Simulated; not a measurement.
# SnOGa3, a composed functional: a self-consistent calculation at fixed positions

Program: an electronic-structure code (development build), plane waves with its own PAW datasets. The cell is a known structure type with other elements put in, then strained and with its atoms displaced. It was generated, and needn't be a real material.

## Input

Lengths are in Å, energies in eV and positions fractional. Keys for the starting density, mixing and convergence are left out.

```yaml
crystal:
  lattice:
    - [4.637017, 0.024153, -0.00219]
    - [0.024153, 4.616318, -0.015302]
    - [-0.00219, -0.015302, 4.609004]
  atoms:
    - { symbol: Sn, position: [0.021607, 0.011253, 0.997864] }
    - { symbol: O, position: [0.568392, 0.512852, 0.482174] }
    - { symbol: Ga, position: [0.005663, 0.499601, 0.444262] }
    - { symbol: Ga, position: [0.503776, 0.981927, 0.47542] }
    - { symbol: Ga, position: [0.481767, 0.495346, 0.972761] }
kpoints:
  mp_grid: { grid: [4, 4, 4], shift: [0.5, 0.0, 0.0] }
magnetization:
  spin_polarized: false
scf:
  occupations: { method: fermi_dirac }
  lower_state_search: "off"
hamiltonian:
  pseudopotentials: { kind: paw }
  xc: { exchange: { pbe: 0.67, slater: 0.33 }, correlation: pbe }
basis:
  ecutwfc: 420
```

## Result

- Free energy: -17756.6369 eV per cell, -3551.3274 eV per atom (its zero depends on the PAW datasets)
- Energy extrapolated to zero smearing: -17756.5934 eV per cell
- Valence electrons: 59
- k-points at the start of the run: 32
- Spin: not polarised

Electrons near each atom are the smooth valence density's integral over a sphere (radii in Å: Sn 1.40, O 0.95, Ga 1.40). The spheres may overlap, only waves up to 11 Å⁻¹ are summed, and the values aren't ionic charges.

| Atom | Electrons |
|---|---|
| Sn 1 | 12.10 |
| O 2 | 5.55 |
| Ga 3 | 11.82 |
| Ga 4 | 11.70 |
| Ga 5 | 11.67 |

Long-wave Fourier components of the smooth valence density, as its integral over the cell times exp(-iG·r), in electrons:

| h k l | d, Å | Re | Im |
|---|---|---|---|
| 1 0 0 | 4.637 | -4.92 | -0.68 |
| 0 1 0 | 4.616 | -5.44 | 0.53 |
| 0 0 1 | 4.609 | -4.71 | -4.00 |
| 1 1 0 | 3.289 | 3.10 | -3.20 |
| 0 1 -1 | 3.272 | 3.37 | -3.12 |
| 1 0 -1 | 3.270 | 3.71 | -1.25 |
| 1 0 1 | 3.267 | 4.36 | -6.85 |
| 1 -1 0 | 3.254 | 3.64 | 0.32 |
| 0 1 1 | 3.251 | 3.84 | -1.44 |
| 1 1 -1 | 2.684 | 28.5 | -3.15 |
| 1 1 1 | 2.670 | 27.6 | 7.49 |
| 1 -1 1 | 2.664 | 27.9 | 5.49 |
| 1 -1 -1 | 2.653 | 27.7 | -5.07 |
| 2 0 0 | 2.318 | 31.3 | -3.61 |

This state isn't known to be the ground state.
